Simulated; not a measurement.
# Zr2Ti2P2, a composed functional: a self-consistent calculation at fixed positions

Program: an electronic-structure code (development build), plane waves with its own PAW datasets. The cell is a known structure type with other elements put in, then strained and with its atoms displaced. It was generated, and needn't be a real material.

## Input

Lengths are in Å, energies in eV and positions fractional. Keys for the starting density, mixing and convergence are left out.

```yaml
crystal:
  lattice:
    - [0.058436, 3.669225, -0.017082]
    - [3.889458, 0.058436, 0.046924]
    - [1.882384, 1.897163, -7.473905]
  atoms:
    - { symbol: Zr, position: [0.316931, 0.337605, 0.346976] }
    - { symbol: Zr, position: [0.689764, 0.659101, 0.635428] }
    - { symbol: Ti, position: [0.486713, 0.01402, 0.997148], spin: 1.0 }
    - { symbol: Ti, position: [0.009652, 0.525978, 0.985085], spin: 1.0 }
    - { symbol: P, position: [0.14663, 0.161597, 0.731684] }
    - { symbol: P, position: [0.87491, 0.878807, 0.259614] }
kpoints:
  mp_grid: { grid: [3, 3, 1], shift: [0, 0, 0] }
magnetization:
  spin_polarized: true
scf:
  occupations: { method: fermi_dirac, width: 0.0147 }
hamiltonian:
  pseudopotentials: { kind: paw }
  xc: { preset: r2scan0, exx: 0.224 }
total_charge: 1
basis:
  ecutwfc: 500
```

## Result

The hybrid ran on the mesh above. Its density was then corrected to a 5×5×3 mesh, by adding the change that an r2SCAN run showed between the two meshes.

- Free energy: -14934.3602 eV per cell, -2489.0600 eV per atom (its zero depends on the PAW datasets)
- Energy extrapolated to zero smearing: -14934.3602 eV per cell
- Valence electrons: 57
- k-points at the start of the run: 5
- Spin: collinear
- Total spin moment of the cell: about 1.5 μB

Electrons near each atom are the smooth valence density's integral over a sphere (radii in Å: Zr 1.40, Ti 1.40, P 1.39). The spheres may overlap, only waves up to 11 Å⁻¹ are summed, and the values aren't ionic charges. The spin moments are the program's own, from other spheres that don't overlap.

| Atom | Electrons | Spin moment, μB |
|---|---|---|
| Zr 1 | 9.80 | 0.02 |
| Zr 2 | 9.82 | 0.01 |
| Ti 3 | 10.87 | 0.67 |
| Ti 4 | 10.83 | 0.82 |
| P 5 | 4.70 | -0.04 |
| P 6 | 4.69 | -0.04 |

Long-wave Fourier components of the smooth valence density, as its integral over the cell times exp(-iG·r), in electrons:

| h k l | d, Å | Re | Im |
|---|---|---|---|
| 0 0 1 | 7.487 | 8.09 | 0.48 |
| 0 1 0 | 3.785 | -4.61 | 0.12 |
| 0 0 2 | 3.744 | 8.19 | 1.23 |
| 0 1 1 | 3.740 | -1.28 | -0.72 |
| 1 0 1 | 3.571 | -3.54 | -0.97 |
| 1 0 0 | 3.555 | -2.37 | -1.30 |
| 0 1 -1 | 3.104 | 9.00 | 1.11 |
| 0 1 2 | 3.031 | 8.28 | 1.02 |
| 1 0 2 | 2.969 | 8.51 | 1.10 |
| 1 0 -1 | 2.942 | 8.05 | -2.16 |
| 1 1 1 | 2.710 | -0.12 | 0.75 |
| 1 -1 0 | 2.627 | -0.46 | -1.92 |
| 1 1 0 | 2.557 | -18.1 | 1.55 |
| 1 1 2 | 2.540 | -18.5 | -0.58 |

This state isn't known to be the ground state.
